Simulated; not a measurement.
# Bi2O4Br2Sr2, r2SCAN: a self-consistent calculation at fixed positions

Program: an electronic-structure code (development build), plane waves with its own PAW datasets. The cell is a slab in vacuum. It was generated, and needn't be a real material.

## Input

Lengths are in Å, energies in eV and positions fractional. Keys for the starting density, mixing and convergence are left out.

```yaml
crystal:
  lattice:
    - [5.951939, 0.0, 0.0]
    - [0.181596, 5.968541, 0.0]
    - [0.0, 0.0, 15.583196]
  atoms:
    - { symbol: Bi, position: [0.824271, 0.758759, 0.077754] }
    - { symbol: Bi, position: [0.840609, 0.244972, 0.208575] }
    - { symbol: O, position: [0.583699, 0.997751, 0.136098] }
    - { symbol: O, position: [0.077342, 0.50304, 0.136771] }
    - { symbol: O, position: [0.079172, 3.4e-05, 0.14416] }
    - { symbol: O, position: [0.593201, 0.497298, 0.142736] }
    - { symbol: Br, position: [0.852222, 0.746853, 0.346299] }
    - { symbol: Br, position: [0.347762, 0.242426, 0.344968] }
    - { symbol: Sr, position: [0.338392, 0.752978, 0.22667] }
    - { symbol: Sr, position: [0.324815, 0.259059, 0.057395] }
kpoints:
  mp_grid: { grid: [3, 3, 1], shift: [0.5, 0.5, 0.0] }
magnetization:
  spin_polarized: false
scf:
  occupations: { method: gaussian, width: 0.0211 }
  lower_state_search: "off"
hamiltonian:
  pseudopotentials: { kind: paw }
  xc: r2scan
basis:
  ecutwfc: 500
```

## Result

- Free energy: -39799.4642 eV per cell, -3979.9464 eV per atom (its zero depends on the PAW datasets)
- Energy extrapolated to zero smearing: -39799.4642 eV per cell
- Valence electrons: 88
- k-points at the start of the run: 5
- Spin: not polarised

Electrons near each atom are the smooth valence density's integral over a sphere (radii in Å: Bi 1.40, O 0.95, Br 1.40, Sr 1.40). The spheres may overlap, only waves up to 11 Å⁻¹ are summed, and the values aren't ionic charges.

| Atom | Electrons |
|---|---|
| Bi 1 | 12.67 |
| Bi 2 | 12.51 |
| O 3 | 5.64 |
| O 4 | 5.63 |
| O 5 | 5.64 |
| O 6 | 5.62 |
| Br 7 | 6.03 |
| Br 8 | 6.02 |
| Sr 9 | 8.00 |
| Sr 10 | 8.06 |

Long-wave Fourier components of the smooth valence density, as the integral over the cell of the density times exp(-iG·r), in electrons:

| h k l | d, Å | Re | Im |
|---|---|---|---|
| 0 0 1 | 15.583 | 34.0 | -63.6 |
| 0 0 2 | 7.792 | -14.8 | -37.2 |
| 0 1 0 | 5.968 | 0.91 | 0.30 |
| 1 0 0 | 5.949 | 5.04 | 8.34 |
| 0 1 1 | 5.574 | -0.93 | 0.94 |
| 0 1 -1 | 5.574 | 1.28 | 2.50 |
| 1 0 1 | 5.558 | 8.98 | 1.33 |
| 1 0 -1 | 5.558 | -3.50 | 9.23 |
| 0 0 3 | 5.194 | -15.9 | -16.9 |
| 0 1 2 | 4.738 | 0.63 | 3.89 |
| 0 1 -2 | 4.738 | -1.57 | 4.44 |
| 1 0 2 | 4.728 | 6.16 | -5.38 |
| 1 0 -2 | 4.728 | -8.83 | 2.72 |
| 1 1 0 | 4.279 | -8.21 | 4.67 |

This state isn't known to be the ground state.
